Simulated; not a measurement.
# Cs2Y2Zn2Te6, r2SCAN: a self-consistent calculation at fixed positions

Program: an electronic-structure code (development build), plane waves with its own PAW datasets. The cell is a slab in vacuum. It was generated, and needn't be a real material.

## Input

Lengths are in Å, energies in eV and positions fractional. Keys for the starting density, mixing and convergence are left out.

```yaml
crystal:
  lattice:
    - [11.697426, 0.0, 0.0]
    - [0.107381, -8.461144, 0.0]
    - [0.0, 0.0, 20.36181068]
  atoms:
    - { symbol: Cs, position: [0.747776, 0.635779, 0.58255186] }
    - { symbol: Cs, position: [0.262231, 0.543006, 0.48228112] }
    - { symbol: "Y", position: [0.012878, 0.002394, 0.43383683] }
    - { symbol: "Y", position: [0.503189, 0.028914, 0.42337238] }
    - { symbol: Zn, position: [0.779623, 0.15527, 0.52678797] }
    - { symbol: Zn, position: [0.26879, 0.0122, 0.54847405] }
    - { symbol: Te, position: [0.952344, 0.307995, 0.51017476] }
    - { symbol: Te, position: [0.452565, 0.857649, 0.55372256] }
    - { symbol: Te, position: [0.058211, 0.834065, 0.57208316] }
    - { symbol: Te, position: [0.549338, 0.320171, 0.51627465] }
    - { symbol: Te, position: [0.741895, 0.935856, 0.43649508] }
    - { symbol: Te, position: [0.227151, 0.128361, 0.41744814] }
kpoints:
  mp_grid: { grid: [2, 2, 1], shift: [0.0, 0.0, 0.0] }
magnetization:
  spin_polarized: false
scf:
  occupations: { method: fermi_dirac, width: 0.0823 }
  lower_state_search: "off"
hamiltonian:
  pseudopotentials: { kind: paw }
  xc: r2scan
efield:
  axis: 3
  dipole_correction: true
  amplitude: -0.277
basis:
  ecutwfc: 500
```

## Result

- Free energy: -67720.0617 eV per cell, -5643.3385 eV per atom (its zero depends on the PAW datasets)
- Energy extrapolated to zero smearing: -67720.0615 eV per cell
- Valence electrons: 160
- k-points at the start of the run: 4
- Spin: not polarised

Electrons near each atom are the smooth valence density's integral over a sphere (radii in Å: Cs 1.40, Y 1.40, Zn 1.40, Te 1.40). The spheres may overlap, only waves up to 11 Å⁻¹ are summed, and the values aren't ionic charges.

| Atom | Electrons |
|---|---|
| Cs 1 | 6.67 |
| Cs 2 | 6.68 |
| Y 3 | 8.75 |
| Y 4 | 8.70 |
| Zn 5 | 11.11 |
| Zn 6 | 10.98 |
| Te 7 | 14.17 |
| Te 8 | 14.16 |
| Te 9 | 14.06 |
| Te 10 | 14.08 |
| Te 11 | 14.22 |
| Te 12 | 14.21 |

Long-wave Fourier components of the smooth valence density, as its integral over the cell times exp(-iG·r), in electrons:

| h k l | d, Å | Re | Im |
|---|---|---|---|
| 0 0 1 | 20.362 | -148 | 0.74 |
| 1 0 0 | 11.697 | 1.20 | -1.38 |
| 0 0 2 | 10.181 | 115 | -2.79 |
| 1 0 1 | 10.142 | -2.43 | 0.94 |
| 1 0 -1 | 10.142 | 1.07 | -0.31 |
| 0 1 0 | 8.461 | 53.4 | -12.4 |
| 0 1 1 | 7.813 | -59.3 | 3.60 |
| 0 1 -1 | 7.813 | -35.6 | 23.5 |
| 1 0 2 | 7.679 | 1.38 | 2.06 |
| 1 0 -2 | 7.679 | -2.62 | 2.98 |
| 1 1 0 | 6.897 | 5.15 | -10.3 |
| 1 -1 0 | 6.814 | -4.11 | -6.99 |
| 0 0 3 | 6.787 | -71.2 | 6.79 |
| 1 1 1 | 6.533 | -1.25 | 18.7 |

This state isn't known to be the ground state.
